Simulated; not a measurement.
# P4Ni4Co4, PBEsol: a self-consistent calculation at fixed positions

Program: an electronic-structure code (development build), plane waves with its own PAW datasets. The cell is a known structure type with other elements put in, at an estimated volume. It was generated, and needn't be a real material.

## Input

Lengths are in Å, energies in eV and positions fractional. Keys for the starting density, mixing and convergence are left out.

```yaml
crystal:
  lattice:
    - [5.84973673, 0.0, 0.0]
    - [0.0, 3.44820284, 0.0]
    - [0.0, 0.0, 6.61697868]
  atoms:
    - { symbol: P, position: [0.2326, 0.25, 0.1259] }
    - { symbol: P, position: [0.2674, 0.75, 0.6259] }
    - { symbol: P, position: [0.7326, 0.25, 0.3741] }
    - { symbol: P, position: [0.7674, 0.75, 0.8741] }
    - { symbol: Ni, position: [0.9721, 0.25, 0.6688] }
    - { symbol: Ni, position: [0.5279, 0.75, 0.1688] }
    - { symbol: Ni, position: [0.4721, 0.25, 0.8312] }
    - { symbol: Ni, position: [0.0279, 0.75, 0.3312] }
    - { symbol: Co, position: [0.8575, 0.25, 0.0643] }
    - { symbol: Co, position: [0.6425, 0.75, 0.5643] }
    - { symbol: Co, position: [0.3575, 0.25, 0.4357] }
    - { symbol: Co, position: [0.1425, 0.75, 0.9357] }
kpoints:
  mp_grid: { grid: [3, 5, 3], shift: [0.5, 0.0, 0.5] }
magnetization:
  spin_polarized: false
scf:
  occupations: { method: fermi_dirac, width: 0.0593 }
  lower_state_search: "off"
hamiltonian:
  pseudopotentials: { kind: paw }
  xc: pbesol
basis:
  ecutwfc: 420
```

## Result

- Free energy: -46559.6356 eV per cell, -3879.9696 eV per atom (its zero depends on the PAW datasets)
- Energy extrapolated to zero smearing: -46559.6078 eV per cell
- Valence electrons: 160
- k-points at the start of the run: 12
- Spin: not polarised

Electrons near each atom are the smooth valence density's integral over a sphere (radii in Å: P 1.39, Ni 1.38, Co 1.39). The spheres may overlap, only waves up to 11 Å⁻¹ are summed, and the values aren't ionic charges.

| Atom | Electrons |
|---|---|
| P 1 | 5.35 |
| P 2 | 5.35 |
| P 3 | 5.35 |
| P 4 | 5.35 |
| Ni 5 | 17.82 |
| Ni 6 | 17.82 |
| Ni 7 | 17.82 |
| Ni 8 | 17.82 |
| Co 9 | 17.55 |
| Co 10 | 17.55 |
| Co 11 | 17.55 |
| Co 12 | 17.55 |

Long-wave Fourier components of the smooth valence density, as the integral over the cell of the density times exp(-iG·r), in electrons:

| h k l | d, Å | Re | Im |
|---|---|---|---|
| 1 0 1 | 4.383 | 4.55 | 0.00 |
| 1 0 -1 | 4.383 | 4.55 | 0.00 |
| 0 0 2 | 3.308 | 6.79 | 0.00 |
| 0 1 1 | 3.058 | 22.7 | 0.00 |
| 0 1 -1 | 3.058 | -22.7 | 0.00 |
| 2 0 0 | 2.925 | 33.2 | 0.00 |
| 1 0 2 | 2.880 | 29.6 | 0.00 |
| 1 0 -2 | 2.880 | -29.6 | 0.00 |
| 1 1 1 | 2.710 | 26.1 | 0.00 |
| 1 1 -1 | 2.710 | 26.1 | 0.00 |
| 1 -1 1 | 2.710 | -26.1 | 0.00 |
| 1 -1 -1 | 2.710 | -26.1 | 0.00 |
| 2 0 1 | 2.675 | 2.00 | 0.00 |
| 2 0 -1 | 2.675 | -2.00 | 0.00 |

This state isn't known to be the ground state. Spin polarisation was switched off, and a magnetic state may lie much lower.
